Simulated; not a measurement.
# Pb2F2Tb2, a composed functional: a self-consistent calculation at fixed positions

Program: an electronic-structure code (development build), plane waves with its own PAW datasets. The cell is a known structure type with other elements put in, at an estimated volume. It was generated, and needn't be a real material.

## Input

Lengths are in Å, energies in eV and positions fractional. Keys for the starting density, mixing and convergence are left out.

```yaml
crystal:
  lattice:
    - [3.985906, 0.0, 0.0]
    - [0.0, 3.985906, 0.0]
    - [0.0, 0.0, 7.15396]
  atoms:
    - { symbol: Pb, position: [0.25, 0.25, 0.6461] }
    - { symbol: Pb, position: [0.75, 0.75, 0.3539] }
    - { symbol: F, position: [0.75, 0.25, 0.0] }
    - { symbol: F, position: [0.25, 0.75, 0.0] }
    - { symbol: Tb, position: [0.25, 0.25, 0.22887], spin: 6.0 }
    - { symbol: Tb, position: [0.75, 0.75, 0.77113], spin: -6.0 }
kpoints:
  mp_grid: { grid: [3, 3, 2], shift: [0, 0, 0] }
magnetization:
  spin_polarized: true
scf:
  occupations: { method: fermi_dirac }
hamiltonian:
  pseudopotentials: { kind: paw }
  xc:
    exchange: pbe
    correlation: pbe
    exx: { coeff: 0.239, omega: 0.235 }
basis:
  ecutwfc: 420
```

## Result

The hybrid ran on the mesh above. Its free energy and density were then corrected to a 5×5×3 mesh, by adding the change that a PBE run showed between the two meshes.

- Free energy: -45329.9066 eV per cell, -7554.9844 eV per atom (its zero depends on the PAW datasets)
- Valence electrons: 80
- k-points at the start of the run: 6
- Spin: collinear
- Total spin moment of the cell: about 0.0 μB

Electrons near each atom are the smooth valence density's integral over a sphere (radii in Å: Pb 1.40, F 0.96, Tb 1.40). The spheres may overlap, only waves up to 11 Å⁻¹ are summed, and the values aren't ionic charges. The spin moments are the program's own, from other spheres that don't overlap.

| Atom | Electrons | Spin moment, μB |
|---|---|---|
| Pb 1 | 12.34 | 0.02 |
| Pb 2 | 12.34 | -0.02 |
| F 3 | 6.73 | 0.00 |
| F 4 | 6.73 | 0.00 |
| Tb 5 | 16.75 | 6.12 |
| Tb 6 | 16.75 | -6.12 |

Long-wave Fourier components of the smooth valence density, as its integral over the cell times exp(-iG·r), in electrons:

| h k l | d, Å | Re | Im |
|---|---|---|---|
| 0 0 1 | 7.154 | 2.80 | 0.00 |
| 0 0 2 | 3.577 | -17.9 | 0.00 |
| 0 1 1 | 3.482 | -11.5 | 0.00 |
| 0 1 -1 | 3.482 | 11.5 | 0.00 |
| 1 0 1 | 3.482 | -11.5 | 0.00 |
| 1 0 -1 | 3.482 | 11.5 | 0.00 |
| 1 1 0 | 2.818 | -25.0 | 0.00 |
| 1 -1 0 | 2.818 | 25.0 | 0.00 |
| 0 1 2 | 2.662 | -18.0 | 0.00 |
| 0 1 -2 | 2.662 | 18.0 | 0.00 |
| 1 0 2 | 2.662 | -18.0 | 0.00 |
| 1 0 -2 | 2.662 | 18.0 | 0.00 |
| 1 1 1 | 2.622 | 15.2 | 0.00 |
| 1 1 -1 | 2.622 | 15.2 | 0.00 |

This state isn't known to be the ground state. An open f shell has many self-consistent states, and a run often ends in a higher one.
